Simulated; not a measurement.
# FeSnRu2, r2SCAN: a self-consistent calculation at fixed positions

Program: an electronic-structure code (development build), plane waves with its own PAW datasets. The cell is strained, with displaced atoms. It was generated, and needn't be a real material.

## Input

Lengths are in Å, energies in eV and positions fractional. Keys for the starting density, mixing and convergence are left out.

```yaml
crystal:
  lattice:
    - [-0.002609, 3.145121, 3.147486]
    - [3.155854, -0.005837, 3.150713]
    - [3.153608, 3.146101, -0.00359]
  atoms:
    - { symbol: Fe, position: [0.999888, 0.006262, 0.9729] }
    - { symbol: Sn, position: [0.477019, 0.513045, 0.497838] }
    - { symbol: Ru, position: [0.267459, 0.246789, 0.290658] }
    - { symbol: Ru, position: [0.733033, 0.795732, 0.718989] }
kpoints:
  mp_grid: { grid: [5, 5, 5], shift: [0.5, 0.0, 0.0] }
magnetization:
  spin_polarized: false
scf:
  occupations: { method: gaussian, width: 0.0122 }
  lower_state_search: "off"
hamiltonian:
  pseudopotentials: { kind: paw }
  xc: r2scan
basis:
  ecutwfc: 500
```

## Result

- Free energy: -22303.7000 eV per cell, -5575.9250 eV per atom (its zero depends on the PAW datasets)
- Energy extrapolated to zero smearing: -22303.6999 eV per cell
- Valence electrons: 62
- k-points at the start of the run: 63
- Spin: not polarised

Electrons near each atom are the smooth valence density's integral over a sphere (radii in Å: Fe 1.40, Sn 1.40, Ru 1.40). The spheres may overlap, only waves up to 11 Å⁻¹ are summed, and the values aren't ionic charges.

| Atom | Electrons |
|---|---|
| Fe 1 | 15.61 |
| Sn 2 | 12.59 |
| Ru 3 | 15.20 |
| Ru 4 | 15.15 |

Long-wave Fourier components of the smooth valence density, as the integral over the cell of the density times exp(-iG·r), in electrons:

| h k l | d, Å | Re | Im |
|---|---|---|---|
| 0 1 0 | 3.644 | 6.63 | -0.18 |
| 0 0 1 | 3.640 | -2.09 | 2.16 |
| 1 0 0 | 3.639 | 0.81 | -1.35 |
| 1 1 1 | 3.635 | 7.07 | 0.27 |
| 0 1 1 | 3.156 | 0.27 | 4.29 |
| 1 1 0 | 3.151 | 0.25 | 2.83 |
| 1 0 1 | 3.148 | 0.94 | 3.98 |
| 1 -1 0 | 2.231 | 28.1 | 3.44 |
| 1 0 -1 | 2.230 | 28.6 | -0.39 |
| 1 2 1 | 2.230 | 28.2 | -3.18 |
| 0 1 -1 | 2.230 | 27.6 | -3.80 |
| 1 1 2 | 2.227 | 27.0 | 0.86 |
| 2 1 1 | 2.225 | 27.8 | 0.36 |
| 0 2 1 | 1.904 | 2.33 | 1.73 |

This state isn't known to be the ground state. Spin polarisation was switched off, and a magnetic state may lie much lower.
